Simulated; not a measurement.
# AgF5Cu, r2SCAN: a self-consistent calculation at fixed positions

Program: an electronic-structure code (development build), plane waves with its own PAW datasets. The cell is a known structure type with other elements put in, at an estimated volume. It was generated, and needn't be a real material.

## Input

Lengths are in Å, energies in eV and positions fractional. Keys for the starting density, mixing and convergence are left out.

```yaml
crystal:
  lattice:
    - [5.603649, 0.0, 0.0]
    - [0.032543, 5.039742, 0.0]
    - [-0.572107, -1.130913, 3.531777]
  atoms:
    - { symbol: Ag, position: [0.0, 0.0, 0.0] }
    - { symbol: F, position: [0.1389, 0.2717, 0.8031] }
    - { symbol: F, position: [0.8611, 0.7283, 0.1969] }
    - { symbol: F, position: [0.5, 0.5, 0.5] }
    - { symbol: F, position: [0.686, 0.1416, 0.8871] }
    - { symbol: F, position: [0.314, 0.8584, 0.1129] }
    - { symbol: Cu, position: [0.5, 0.5, 0.0] }
kpoints:
  mp_grid: { grid: [3, 4, 5], shift: [0.5, 0.5, 0.0] }
magnetization:
  spin_polarized: false
scf:
  occupations: { method: gaussian, width: 0.0538 }
  lower_state_search: "off"
hamiltonian:
  pseudopotentials: { kind: paw }
  xc: r2scan
basis:
  ecutwfc: 500
```

## Result

- Free energy: -18279.2679 eV per cell, -2611.3240 eV per atom (its zero depends on the PAW datasets)
- Energy extrapolated to zero smearing: -18279.2649 eV per cell
- Valence electrons: 73
- k-points at the start of the run: 30
- Spin: not polarised

Electrons near each atom are the smooth valence density's integral over a sphere (radii in Å: Ag 1.40, F 0.96, Cu 1.40). The spheres may overlap, only waves up to 11 Å⁻¹ are summed, and the values aren't ionic charges.

| Atom | Electrons |
|---|---|
| Ag 1 | 18.42 |
| F 2 | 6.67 |
| F 3 | 6.67 |
| F 4 | 6.73 |
| F 5 | 6.70 |
| F 6 | 6.70 |
| Cu 7 | 18.64 |

Long-wave Fourier components of the smooth valence density, as its integral over the cell times exp(-iG·r), in electrons:

| h k l | d, Å | Re | Im |
|---|---|---|---|
| 1 0 0 | 5.533 | -4.04 | 0.00 |
| 0 1 0 | 4.800 | -1.04 | 0.00 |
| 1 -1 0 | 3.704 | 32.0 | 0.00 |
| 1 1 0 | 3.553 | 30.4 | 0.00 |
| 0 0 1 | 3.532 | 35.8 | 0.00 |
| 0 1 -1 | 3.379 | -7.50 | 0.00 |
| 1 0 -1 | 3.216 | 1.54 | 0.00 |
| 1 1 -1 | 3.053 | 23.1 | 0.00 |
| 1 0 1 | 2.784 | 3.52 | 0.00 |
| 2 0 0 | 2.767 | 21.8 | 0.00 |
| 1 -1 1 | 2.739 | 5.84 | 0.00 |
| 0 1 1 | 2.503 | 20.5 | 0.00 |
| 2 -1 0 | 2.442 | 3.52 | 0.00 |
| 1 -1 -1 | 2.405 | 21.9 | 0.00 |

This state isn't known to be the ground state.
